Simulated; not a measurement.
# PbAu2B2, a composed functional: a self-consistent calculation at fixed positions

Program: an electronic-structure code (development build), plane waves with its own PAW datasets. The cell is a known structure type with other elements put in, at an estimated volume. It was generated, and needn't be a real material.

## Input

Lengths are in Å, energies in eV and positions fractional. Keys for the starting density, mixing and convergence are left out.

```yaml
crystal:
  lattice:
    - [0.0, 4.048282, 0.0]
    - [4.048282, 0.0, 0.0]
    - [2.024141, 2.024141, -4.854415]
  atoms:
    - { symbol: Pb, position: [0.0, 0.0, 0.0] }
    - { symbol: Au, position: [0.75, 0.25, 0.5] }
    - { symbol: Au, position: [0.25, 0.75, 0.5] }
    - { symbol: B, position: [0.3312, 0.3312, 0.3376] }
    - { symbol: B, position: [0.6688, 0.6688, 0.6624] }
kpoints:
  mp_grid: { grid: [3, 3, 2], shift: [0, 0, 0] }
magnetization:
  spin_polarized: false
scf:
  occupations: { method: fermi_dirac }
hamiltonian:
  pseudopotentials: { kind: paw }
  xc: { preset: r2scan0, exx: 0.101 }
basis:
  ecutwfc: 500
```

## Result

The hybrid ran on the mesh above. Its free energy and density were then corrected to a 5×5×4 mesh, by adding the change that an r2SCAN run showed between the two meshes.

- Free energy: -38552.5438 eV per cell, -7710.5088 eV per atom (its zero depends on the PAW datasets)
- Valence electrons: 58
- k-points at the start of the run: 8
- Spin: not polarised

Electrons near each atom are the smooth valence density's integral over a sphere (radii in Å: Pb 1.40, Au 1.40, B 1.15). The spheres may overlap, only waves up to 11 Å⁻¹ are summed, and the values aren't ionic charges.

| Atom | Electrons |
|---|---|
| Pb 1 | 11.93 |
| Au 2 | 18.36 |
| Au 3 | 18.36 |
| B 4 | 2.83 |
| B 5 | 2.83 |

Long-wave Fourier components of the smooth valence density, as its integral over the cell times exp(-iG·r), in electrons:

| h k l | d, Å | Re | Im |
|---|---|---|---|
| 0 0 1 | 4.854 | -22.7 | 0.00 |
| 0 1 0 | 3.736 | 7.28 | 0.00 |
| 0 1 1 | 3.736 | 7.28 | 0.00 |
| 1 0 0 | 3.736 | 7.28 | 0.00 |
| 1 0 1 | 3.736 | 7.28 | 0.00 |
| 1 1 1 | 2.863 | -12.9 | 0.00 |
| 1 -1 0 | 2.863 | -12.9 | 0.00 |
| 0 1 2 | 2.528 | 7.97 | 0.00 |
| 0 1 -1 | 2.528 | 7.97 | 0.00 |
| 1 0 2 | 2.528 | 7.97 | 0.00 |
| 1 0 -1 | 2.528 | 7.97 | 0.00 |
| 1 1 0 | 2.466 | 24.1 | 0.00 |
| 1 1 2 | 2.466 | 24.1 | 0.00 |
| 1 -1 1 | 2.466 | 24.1 | 0.00 |

This state isn't known to be the ground state.
